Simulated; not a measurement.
# NCH3, a composed functional: a self-consistent calculation at fixed positions

Program: an electronic-structure code (development build), plane waves with its own PAW datasets. The system is an isolated atom, molecule or cluster in a periodic box.

## Input

Lengths are in Å, energies in eV and positions fractional. Keys for the starting density, mixing and convergence are left out.

```yaml
crystal:
  lattice:
    - [12.635436, 0.0, 0.0]
    - [0.0, 12.714667, 0.0]
    - [0.0, 0.0, 13.371215]
  atoms:
    - { symbol: "N", position: [0.474104918, 0.51834762, 0.46165816] }
    - { symbol: C, position: [0.489593293, 0.489827718, 0.540288633] }
    - { symbol: H, position: [0.5228402, 0.562455388, 0.416060478] }
    - { symbol: H, position: [0.440288273, 0.437544612, 0.583587706] }
    - { symbol: H, position: [0.559711727, 0.525259256, 0.583939522] }
kpoints:
  mp_grid: { grid: [1, 1, 1], shift: [0.0, 0.0, 0.0] }
magnetization:
  spin_polarized: false
scf:
  occupations: { method: fermi_dirac, width: 0.0123 }
  lower_state_search: "off"
hamiltonian:
  pseudopotentials: { kind: paw }
  xc:
    exchange: { pbe: { weight: 1.0, kappa: 1.1, mu: 0.2447 } }
    correlation: pbe
basis:
  ecutwfc: 420
```

## Result

- Free energy: -686.3683 eV per cell, -137.2737 eV per atom (its zero depends on the PAW datasets)
- Energy extrapolated to zero smearing: -686.3683 eV per cell
- Valence electrons: 12
- k-points at the start of the run: 1
- Spin: not polarised

Electrons near each atom are the smooth valence density's integral over a sphere (radii in Å: N 1.02, C 1.06, H 0.66). The spheres may overlap, only waves up to 11 Å⁻¹ are summed, and the values aren't ionic charges.

| Atom | Electrons |
|---|---|
| N 1 | 5.70 |
| C 2 | 5.23 |
| H 3 | 0.93 |
| H 4 | 0.90 |
| H 5 | 0.83 |

Long-wave Fourier components of the smooth valence density, as its integral over the cell times exp(-iG·r), in electrons:

| h k l | d, Å | Re | Im |
|---|---|---|---|
| 0 0 1 | 13.371 | -11.1 | 0.25 |
| 0 1 0 | 12.715 | -11.5 | 0.43 |
| 1 0 0 | 12.635 | -11.4 | -1.01 |
| 0 1 1 | 9.214 | 11.0 | -0.64 |
| 0 1 -1 | 9.214 | 10.2 | -0.17 |
| 1 0 1 | 9.184 | 10.4 | 0.76 |
| 1 0 -1 | 9.184 | 10.7 | 1.16 |
| 1 1 0 | 8.963 | 10.8 | 0.54 |
| 1 -1 0 | 8.963 | 11.1 | 1.38 |
| 1 1 1 | 7.445 | -10.3 | -0.43 |
| 1 1 -1 | 7.445 | -9.76 | -0.62 |
| 1 -1 1 | 7.445 | -9.68 | -1.03 |
| 1 -1 -1 | 7.445 | -10.8 | -1.60 |
| 0 0 2 | 6.686 | 8.58 | -0.31 |

This state isn't known to be the ground state.
